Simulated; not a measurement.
# PtPb3, HSE06: a self-consistent calculation at fixed positions

Program: an electronic-structure code (development build), plane waves with its own PAW datasets. The cell is a known structure type with other elements put in, at an estimated volume. It was generated, and needn't be a real material.

## Input

Lengths are in Å, energies in eV and positions fractional. Keys for the starting density, mixing and convergence are left out.

```yaml
crystal:
  lattice:
    - [4.73553, 0.0, 0.0]
    - [0.0, 4.73553, 0.0]
    - [0.0, 0.0, 4.73553]
  atoms:
    - { symbol: Pt, position: [0.0, 0.0, 0.0] }
    - { symbol: Pb, position: [0.0, 0.5, 0.5] }
    - { symbol: Pb, position: [0.5, 0.0, 0.5] }
    - { symbol: Pb, position: [0.5, 0.5, 0.0] }
kpoints:
  mp_grid: { grid: [2, 2, 2], shift: [0, 0, 0] }
magnetization:
  spin_polarized: false
scf:
  occupations: { method: methfessel_paxton, width: 0.0262 }
hamiltonian:
  pseudopotentials: { kind: paw }
  xc: hse06
basis:
  ecutwfc: 420
```

## Result

The hybrid ran on the mesh above. Its free energy and density were then corrected to a 4×4×4 mesh, by adding the change that a PBE run showed between the two meshes.

- Free energy: -48254.7677 eV per cell, -12063.6919 eV per atom (its zero depends on the PAW datasets)
- Valence electrons: 60
- k-points at the start of the run: 4
- Spin: not polarised

Electrons near each atom are the smooth valence density's integral over a sphere (radii in Å: Pt 1.40, Pb 1.40). The spheres may overlap, only waves up to 11 Å⁻¹ are summed, and the values aren't ionic charges.

| Atom | Electrons |
|---|---|
| Pt 1 | 16.82 |
| Pb 2 | 11.95 |
| Pb 3 | 11.95 |
| Pb 4 | 11.95 |

Long-wave Fourier components of the smooth valence density, as its integral over the cell times exp(-iG·r), in electrons:

| h k l | d, Å | Re | Im |
|---|---|---|---|
| 0 0 1 | 4.736 | 4.10 | 0.00 |
| 0 1 0 | 4.736 | 4.10 | 0.00 |
| 1 0 0 | 4.736 | 4.10 | 0.00 |
| 0 1 1 | 3.349 | 3.80 | 0.00 |
| 0 1 -1 | 3.349 | 3.80 | 0.00 |
| 1 0 1 | 3.349 | 3.80 | 0.00 |
| 1 0 -1 | 3.349 | 3.80 | 0.00 |
| 1 1 0 | 3.349 | 3.80 | 0.00 |
| 1 -1 0 | 3.349 | 3.80 | 0.00 |
| 1 1 1 | 2.734 | 30.1 | 0.00 |
| 1 1 -1 | 2.734 | 30.1 | 0.00 |
| 1 -1 1 | 2.734 | 30.1 | 0.00 |
| 1 -1 -1 | 2.734 | 30.1 | 0.00 |
| 0 0 2 | 2.368 | 25.1 | 0.00 |

This state isn't known to be the ground state.
